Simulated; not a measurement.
# Pd5LaRbIO3, r2SCAN: a self-consistent calculation at fixed positions

Program: an electronic-structure code (development build), plane waves with its own PAW datasets. The cell is a stack of two films. It was generated, and needn't be a real material.

## Input

Lengths are in Å, energies in eV and positions fractional. Keys for the starting density, mixing and convergence are left out.

```yaml
crystal:
  lattice:
    - [5.011518, -0.015502, 0.040766]
    - [-0.01413, 4.497021, 0.029507]
    - [0.080221, 0.063703, 9.791827]
  atoms:
    - { symbol: Pd, position: [0.075952, 0.792955, 0.085189] }
    - { symbol: Pd, position: [0.530049, 0.824041, 0.241493] }
    - { symbol: Pd, position: [0.285098, 0.313495, 0.164076] }
    - { symbol: Pd, position: [0.794242, 0.351903, 0.164129] }
    - { symbol: Pd, position: [0.544357, 0.305102, 0.422378] }
    - { symbol: La, position: [0.031281, 0.821595, 0.412456] }
    - { symbol: Rb, position: [0.547513, 0.959317, 0.673362] }
    - { symbol: I, position: [0.050747, 0.483034, 0.878831] }
    - { symbol: O, position: [0.072646, 0.946423, 0.881703] }
    - { symbol: O, position: [0.079695, 0.485992, 0.665743] }
    - { symbol: O, position: [0.586485, 0.455089, 0.877618] }
kpoints:
  mp_grid: { grid: [4, 4, 2], shift: [0.5, 0.0, 0.5] }
magnetization:
  spin_polarized: false
scf:
  occupations: { method: fermi_dirac }
  lower_state_search: "off"
hamiltonian:
  pseudopotentials: { kind: paw }
  xc: r2scan
basis:
  ecutwfc: 500
```

## Result

- Free energy: -53699.2015 eV per cell, -4881.7456 eV per atom (its zero depends on the PAW datasets)
- Energy extrapolated to zero smearing: -53699.1136 eV per cell
- Valence electrons: 145
- k-points at the start of the run: 16
- Spin: not polarised

Electrons near each atom are the smooth valence density's integral over a sphere (radii in Å: Pd 1.40, La 1.40, Rb 1.40, I 1.40, O 0.95). The spheres may overlap, only waves up to 11 Å⁻¹ are summed, and the values aren't ionic charges.

| Atom | Electrons |
|---|---|
| Pd 1 | 17.56 |
| Pd 2 | 17.36 |
| Pd 3 | 17.46 |
| Pd 4 | 17.40 |
| Pd 5 | 17.23 |
| La 6 | 8.07 |
| Rb 7 | 7.48 |
| I 8 | 14.97 |
| O 9 | 5.59 |
| O 10 | 5.52 |
| O 11 | 5.40 |

Long-wave Fourier components of the smooth valence density, as its integral over the cell times exp(-iG·r), in electrons:

| h k l | d, Å | Re | Im |
|---|---|---|---|
| 0 0 1 | 9.790 | 23.3 | -37.3 |
| 1 0 0 | 5.011 | 3.15 | -5.99 |
| 0 0 2 | 4.895 | -15.7 | -8.36 |
| 0 1 0 | 4.497 | -18.5 | -6.03 |
| 1 0 1 | 4.491 | 30.6 | 7.21 |
| 1 0 -1 | 4.431 | 23.6 | -27.9 |
| 0 1 1 | 4.107 | -15.1 | 2.31 |
| 0 1 -1 | 4.066 | -5.37 | 9.51 |
| 1 0 2 | 3.531 | 9.18 | -8.34 |
| 1 0 -2 | 3.473 | 19.2 | 1.40 |
| 1 -1 0 | 3.357 | -14.8 | -16.8 |
| 1 1 0 | 3.336 | -1.93 | 13.1 |
| 0 1 2 | 3.333 | 0.12 | -4.78 |
| 0 1 -2 | 3.290 | -0.59 | 4.06 |

This state isn't known to be the ground state.
